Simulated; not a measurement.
# CTmRh3, PBEsol: a self-consistent calculation at fixed positions

Program: an electronic-structure code (development build), plane waves with its own PAW datasets. The cell is a known structure type with other elements put in, then strained and with its atoms displaced. It was generated, and needn't be a real material.

## Input

Lengths are in Å, energies in eV and positions fractional. Keys for the starting density, mixing and convergence are left out.

```yaml
crystal:
  lattice:
    - [4.330774, 0.008822, 0.088709]
    - [0.008822, 4.180462, 0.015154]
    - [0.088709, 0.015154, 3.994455]
  atoms:
    - { symbol: C, position: [0.51612, 0.505343, 0.495899] }
    - { symbol: Tm, position: [0.977915, 0.986572, 0.010078] }
    - { symbol: Rh, position: [0.985835, 0.522031, 0.491208] }
    - { symbol: Rh, position: [0.498884, 0.004436, 0.510027] }
    - { symbol: Rh, position: [0.533976, 0.510256, 0.003589] }
kpoints:
  mp_grid: { grid: [4, 4, 5], shift: [0.0, 0.5, 0.0] }
magnetization:
  spin_polarized: false
scf:
  occupations: { method: methfessel_paxton, width: 0.0242 }
  lower_state_search: "off"
hamiltonian:
  pseudopotentials: { kind: paw }
  xc: pbesol
basis:
  ecutwfc: 420
```

## Result

- Free energy: -32059.4502 eV per cell, -6411.8900 eV per atom (its zero depends on the PAW datasets)
- Energy extrapolated to zero smearing: -32059.4504 eV per cell
- Valence electrons: 78
- k-points at the start of the run: 40
- Spin: not polarised

Electrons near each atom are the smooth valence density's integral over a sphere (radii in Å: C 1.06, Tm 1.40, Rh 1.40). The spheres may overlap, only waves up to 11 Å⁻¹ are summed, and the values aren't ionic charges.

| Atom | Electrons |
|---|---|
| C 1 | 4.03 |
| Tm 2 | 21.08 |
| Rh 3 | 16.42 |
| Rh 4 | 16.45 |
| Rh 5 | 16.63 |

Long-wave Fourier components of the smooth valence density, as its integral over the cell times exp(-iG·r), in electrons:

| h k l | d, Å | Re | Im |
|---|---|---|---|
| 1 0 0 | 4.328 | 2.36 | 6.88 |
| 0 1 0 | 4.180 | 2.41 | 3.98 |
| 0 0 1 | 3.992 | 2.37 | -1.42 |
| 1 1 0 | 3.013 | 6.44 | 1.01 |
| 1 -1 0 | 3.001 | 7.38 | -3.70 |
| 1 0 1 | 2.999 | 7.60 | 1.38 |
| 0 1 1 | 2.897 | 7.22 | 1.30 |
| 0 1 -1 | 2.877 | 6.79 | 0.22 |
| 1 0 -1 | 2.874 | 6.96 | 5.13 |
| 1 1 1 | 2.446 | 37.6 | -0.88 |
| 1 -1 1 | 2.427 | 37.4 | 0.66 |
| 1 -1 -1 | 2.371 | 36.7 | 2.96 |
| 1 1 -1 | 2.365 | 36.0 | 1.42 |
| 2 0 0 | 2.164 | 35.0 | 1.52 |

This state isn't known to be the ground state.
